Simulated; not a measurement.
# PrMn2Si2, r2SCAN: a self-consistent calculation at fixed positions

Program: an electronic-structure code (development build), plane waves with its own PAW datasets. The cell is strained, with displaced atoms. It was generated, and needn't be a real material.

## Input

Lengths are in Å, energies in eV and positions fractional. Keys for the starting density, mixing and convergence are left out.

```yaml
crystal:
  lattice:
    - [0.009277, 4.115272, 0.019718]
    - [3.951184, 0.009277, 0.024206]
    - [1.948457, 2.036392, -5.271454]
  atoms:
    - { symbol: Pr, position: [0.998787, 0.982946, 0.013609] }
    - { symbol: Mn, position: [0.743684, 0.254665, 0.500089] }
    - { symbol: Mn, position: [0.249828, 0.757575, 0.495617] }
    - { symbol: Si, position: [0.36667, 0.381546, 0.250106] }
    - { symbol: Si, position: [0.612835, 0.623461, 0.758771] }
kpoints:
  mp_grid: { grid: [5, 5, 4], shift: [0.5, 0.0, 0.5] }
magnetization:
  spin_polarized: false
scf:
  occupations: { method: fermi_dirac }
  lower_state_search: standard
hamiltonian:
  pseudopotentials: { kind: paw }
  xc: r2scan
basis:
  ecutwfc: 500
```

## Result

- Free energy: -16034.6996 eV per cell, -3206.9399 eV per atom (its zero depends on the PAW datasets)
- Energy extrapolated to zero smearing: -16034.4595 eV per cell
- Valence electrons: 51
- k-points at the start of the run: 50
- Spin: not polarised

Electrons near each atom are the smooth valence density's integral over a sphere (radii in Å: Pr 1.40, Mn 1.40, Si 1.40). The spheres may overlap, only waves up to 11 Å⁻¹ are summed, and the values aren't ionic charges.

| Atom | Electrons |
|---|---|
| Pr 1 | 10.38 |
| Mn 2 | 14.66 |
| Mn 3 | 14.67 |
| Si 4 | 3.68 |
| Si 5 | 3.59 |

Long-wave Fourier components of the smooth valence density, as its integral over the cell times exp(-iG·r), in electrons:

| h k l | d, Å | Re | Im |
|---|---|---|---|
| 0 0 1 | 5.293 | -16.8 | -1.20 |
| 1 0 0 | 3.848 | 4.36 | -0.14 |
| 1 0 1 | 3.823 | 4.89 | -0.69 |
| 0 1 0 | 3.716 | 4.85 | 0.82 |
| 0 1 1 | 3.687 | 4.84 | 0.27 |
| 1 1 1 | 2.857 | -13.2 | 0.29 |
| 1 -1 0 | 2.844 | -13.2 | -1.55 |
| 1 0 -1 | 2.692 | 6.35 | 0.54 |
| 1 0 2 | 2.666 | 5.70 | -0.73 |
| 0 1 -1 | 2.648 | 4.94 | 0.91 |
| 0 0 2 | 2.647 | 22.0 | -0.17 |
| 0 1 2 | 2.616 | 4.96 | -0.34 |
| 1 1 0 | 2.530 | 22.6 | 0.14 |
| 1 -1 1 | 2.507 | 22.3 | 0.58 |

This state isn't known to be the ground state.
